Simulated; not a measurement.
# N8Be4Si4, r2SCAN: a self-consistent calculation at fixed positions

Program: an electronic-structure code (development build), plane waves with its own PAW datasets. The cell is strained, with displaced atoms. It was generated, and needn't be a real material.

## Input

Lengths are in Å, energies in eV and positions fractional. Keys for the starting density, mixing and convergence are left out.

```yaml
crystal:
  lattice:
    - [4.848383, -0.059434, 0.083433]
    - [-0.068629, 5.738655, -0.030673]
    - [0.078353, -0.024946, 4.627938]
  atoms:
    - { symbol: "N", position: [0.075692, 0.117532, 0.366041] }
    - { symbol: "N", position: [0.934155, 0.869996, 0.881058] }
    - { symbol: "N", position: [0.460393, 0.628609, 0.905433] }
    - { symbol: "N", position: [0.589234, 0.348337, 0.397091] }
    - { symbol: Be, position: [0.075007, 0.648344, 0.934539] }
    - { symbol: Be, position: [0.919103, 0.385368, 0.480313] }
    - { symbol: Be, position: [0.380166, 0.132759, 0.534973] }
    - { symbol: Be, position: [0.542223, 0.907764, 0.981334] }
    - { symbol: "N", position: [0.057714, 0.612419, 0.357992] }
    - { symbol: "N", position: [0.922727, 0.365152, 0.893597] }
    - { symbol: "N", position: [0.428118, 0.128881, 0.867481] }
    - { symbol: "N", position: [0.552954, 0.875063, 0.344348] }
    - { symbol: Si, position: [0.091803, 0.17097, 0.02278] }
    - { symbol: Si, position: [0.936843, 0.911625, 0.493629] }
    - { symbol: Si, position: [0.416547, 0.629872, 0.502465] }
    - { symbol: Si, position: [0.583844, 0.355223, 0.984379] }
kpoints:
  mp_grid: { grid: [4, 3, 4], shift: [0.0, 0.0, 0.5] }
magnetization:
  spin_polarized: false
scf:
  occupations: { method: fermi_dirac }
  lower_state_search: "off"
hamiltonian:
  pseudopotentials: { kind: paw }
  xc: r2scan
basis:
  ecutwfc: 500
```

## Result

- Free energy: -6021.9119 eV per cell, -376.3695 eV per atom (its zero depends on the PAW datasets)
- Energy extrapolated to zero smearing: -6021.9119 eV per cell
- Valence electrons: 64
- k-points at the start of the run: 24
- Spin: not polarised

Electrons near each atom are the smooth valence density's integral over a sphere (radii in Å: N 1.02, Be 1.31, Si 1.40). The spheres may overlap, only waves up to 11 Å⁻¹ are summed, and the values aren't ionic charges.

| Atom | Electrons |
|---|---|
| N 1 | 5.71 |
| N 2 | 5.24 |
| N 3 | 5.24 |
| N 4 | 5.22 |
| Be 5 | 3.65 |
| Be 6 | 3.87 |
| Be 7 | 4.02 |
| Be 8 | 4.12 |
| N 9 | 5.17 |
| N 10 | 5.53 |
| N 11 | 5.63 |
| N 12 | 5.20 |
| Si 13 | 6.28 |
| Si 14 | 5.70 |
| Si 15 | 4.94 |
| Si 16 | 6.09 |

Long-wave Fourier components of the smooth valence density, as the integral over the cell of the density times exp(-iG·r), in electrons:

| h k l | d, Å | Re | Im |
|---|---|---|---|
| 0 1 0 | 5.737 | 0.86 | -1.75 |
| 1 0 0 | 4.845 | -0.03 | 0.29 |
| 0 0 1 | 4.626 | 1.47 | -1.10 |
| 1 -1 0 | 3.746 | 0.59 | -1.19 |
| 1 1 0 | 3.659 | 1.21 | -1.62 |
| 0 1 -1 | 3.619 | -0.95 | -0.50 |
| 0 1 1 | 3.583 | 0.08 | -0.95 |
| 1 0 1 | 3.404 | -0.74 | -0.38 |
| 1 0 -1 | 3.291 | 0.04 | 1.25 |
| 1 -1 1 | 2.959 | 2.03 | 2.02 |
| 1 1 1 | 2.897 | -1.60 | -0.72 |
| 0 2 0 | 2.869 | -1.52 | -0.25 |
| 1 -1 -1 | 2.866 | -0.95 | -0.42 |
| 1 1 -1 | 2.843 | 0.35 | -1.58 |

This state isn't known to be the ground state.
